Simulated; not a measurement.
# Zn2Sb2Na2, HSE06: a self-consistent calculation at fixed positions

Program: an electronic-structure code (development build), plane waves with its own PAW datasets. The cell is a crystal's, with a point defect. It was generated, and needn't be a real material.

## Input

Lengths are in Å, energies in eV and positions fractional. Keys for the starting density, mixing and convergence are left out.

```yaml
crystal:
  lattice:
    - [4.358945, -0.010198, 0.058655]
    - [-0.010198, 4.275077, 0.158288]
    - [0.098947, 0.267021, 7.361315]
  atoms:
    - { symbol: Zn, position: [0.749573, 0.229721, 0.466319] }
    - { symbol: Sb, position: [0.230844, 0.778433, 0.483631] }
    - { symbol: Na, position: [0.261418, 0.289047, 0.139626] }
    - { symbol: Na, position: [0.816933, 0.733314, 0.803842] }
    - { symbol: Zn, position: [0.182128, 0.313061, 0.724685] }
    - { symbol: Sb, position: [0.725278, 0.717149, 0.271654] }
kpoints:
  mp_grid: { grid: [3, 3, 1], shift: [0, 0, 0] }
magnetization:
  spin_polarized: false
scf:
  occupations: { method: fermi_dirac }
hamiltonian:
  pseudopotentials: { kind: paw }
  xc: hse06
basis:
  ecutwfc: 420
```

## Result

The hybrid ran on the mesh above. Its free energy and density were then corrected to a 4×4×3 mesh, by adding the change that a PBE run showed between the two meshes.

- Free energy: -22587.0629 eV per cell, -3764.5105 eV per atom (its zero depends on the PAW datasets)
- Valence electrons: 72
- k-points at the start of the run: 5
- Spin: not polarised

Electrons near each atom are the smooth valence density's integral over a sphere (radii in Å: Zn 1.40, Sb 1.40, Na 1.40). The spheres may overlap, only waves up to 11 Å⁻¹ are summed, and the values aren't ionic charges.

| Atom | Electrons |
|---|---|
| Zn 1 | 11.40 |
| Sb 2 | 13.36 |
| Na 3 | 8.33 |
| Na 4 | 8.35 |
| Zn 5 | 11.22 |
| Sb 6 | 13.40 |

Long-wave Fourier components of the smooth valence density, as the integral over the cell of the density times exp(-iG·r), in electrons:

| h k l | d, Å | Re | Im |
|---|---|---|---|
| 0 0 1 | 7.344 | -19.8 | -4.56 |
| 1 0 0 | 4.358 | 6.27 | 0.23 |
| 0 1 0 | 4.266 | -5.45 | 3.22 |
| 0 1 1 | 3.812 | 2.34 | -4.56 |
| 1 0 1 | 3.793 | 7.02 | 7.25 |
| 1 0 -1 | 3.704 | -8.82 | -9.86 |
| 0 0 2 | 3.672 | -7.14 | 3.29 |
| 0 1 -1 | 3.577 | -8.92 | -1.81 |
| 1 -1 0 | 3.058 | 10.1 | 2.05 |
| 1 1 0 | 3.039 | -12.1 | 1.29 |
| 0 1 2 | 2.890 | -5.23 | -1.61 |
| 1 1 1 | 2.882 | -23.2 | -2.01 |
| 1 -1 -1 | 2.857 | 22.6 | 0.33 |
| 1 0 2 | 2.846 | -19.2 | -4.40 |

This state isn't known to be the ground state.
